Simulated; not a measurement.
# Sr3As3Na3, HSE06: a self-consistent calculation at fixed positions

Program: an electronic-structure code (development build), plane waves with its own PAW datasets. The cell matches entry 8104016 of the Crystallography Open Database, at 0.974 times its volume per atom.

## Input

Lengths are in Å, energies in eV and positions fractional. Keys for the starting density, mixing and convergence are left out.

```yaml
crystal:
  lattice:
    - [3.880079, 6.720491, 0.0]
    - [-3.880079, 6.720491, 0.0]
    - [0.0, 0.0, 4.544683]
  atoms:
    - { symbol: Sr, position: [0.58365, 0.41635, 0.5] }
    - { symbol: Sr, position: [0.41635, 0.0, 0.5] }
    - { symbol: Sr, position: [0.0, 0.58365, 0.5] }
    - { symbol: As, position: [0.0, 0.0, 0.5] }
    - { symbol: As, position: [0.33333, 0.33334, 0.0] }
    - { symbol: As, position: [0.66667, 0.66666, 0.0] }
    - { symbol: Na, position: [0.24098, 0.75902, 0.0] }
    - { symbol: Na, position: [0.75902, 0.0, 0.0] }
    - { symbol: Na, position: [0.0, 0.24098, 0.0] }
kpoints:
  mp_grid: { grid: [2, 2, 2], shift: [0, 0, 0] }
magnetization:
  spin_polarized: false
scf:
  occupations: { method: methfessel_paxton, width: 0.2103 }
hamiltonian:
  pseudopotentials: { kind: paw }
  xc: hse06
basis:
  ecutwfc: 420
```

## Result

The hybrid ran on the mesh above. Its free energy and density were then corrected to a 3×3×4 mesh, by adding the change that a PBE run showed between the two meshes.

- Free energy: -29680.4929 eV per cell, -3297.8325 eV per atom (its zero depends on the PAW datasets)
- Valence electrons: 102
- k-points at the start of the run: 4
- Spin: not polarised

Electrons near each atom are the smooth valence density's integral over a sphere (radii in Å: Sr 1.40, As 1.40, Na 1.40). The spheres may overlap, only waves up to 11 Å⁻¹ are summed, and the values aren't ionic charges.

| Atom | Electrons |
|---|---|
| Sr 1 | 8.01 |
| Sr 2 | 8.01 |
| Sr 3 | 8.01 |
| As 4 | 14.09 |
| As 5 | 14.09 |
| As 6 | 14.09 |
| Na 7 | 8.38 |
| Na 8 | 8.38 |
| Na 9 | 8.38 |

Long-wave Fourier components of the smooth valence density, as its integral over the cell times exp(-iG·r), in electrons:

| h k l | d, Å | Re | Im |
|---|---|---|---|
| 1 0 0 | 6.721 | 3.22 | 0.00 |
| 0 1 0 | 6.721 | 3.22 | 0.00 |
| 1 1 0 | 6.721 | 3.22 | 0.00 |
| 0 0 1 | 4.545 | 15.5 | 0.00 |
| 1 2 0 | 3.880 | 21.8 | 2.57 |
| 1 -1 0 | 3.880 | 21.8 | 2.57 |
| 2 1 0 | 3.880 | 21.8 | -2.57 |
| 0 1 1 | 3.765 | -11.0 | 0.00 |
| 0 1 -1 | 3.765 | -11.0 | 0.00 |
| 1 0 1 | 3.765 | -11.0 | 0.00 |
| 1 0 -1 | 3.765 | -11.0 | 0.00 |
| 1 1 1 | 3.765 | -11.0 | 0.00 |
| 1 1 -1 | 3.765 | -11.0 | 0.00 |
| 2 0 0 | 3.360 | 3.56 | 0.00 |

This state isn't known to be the ground state.
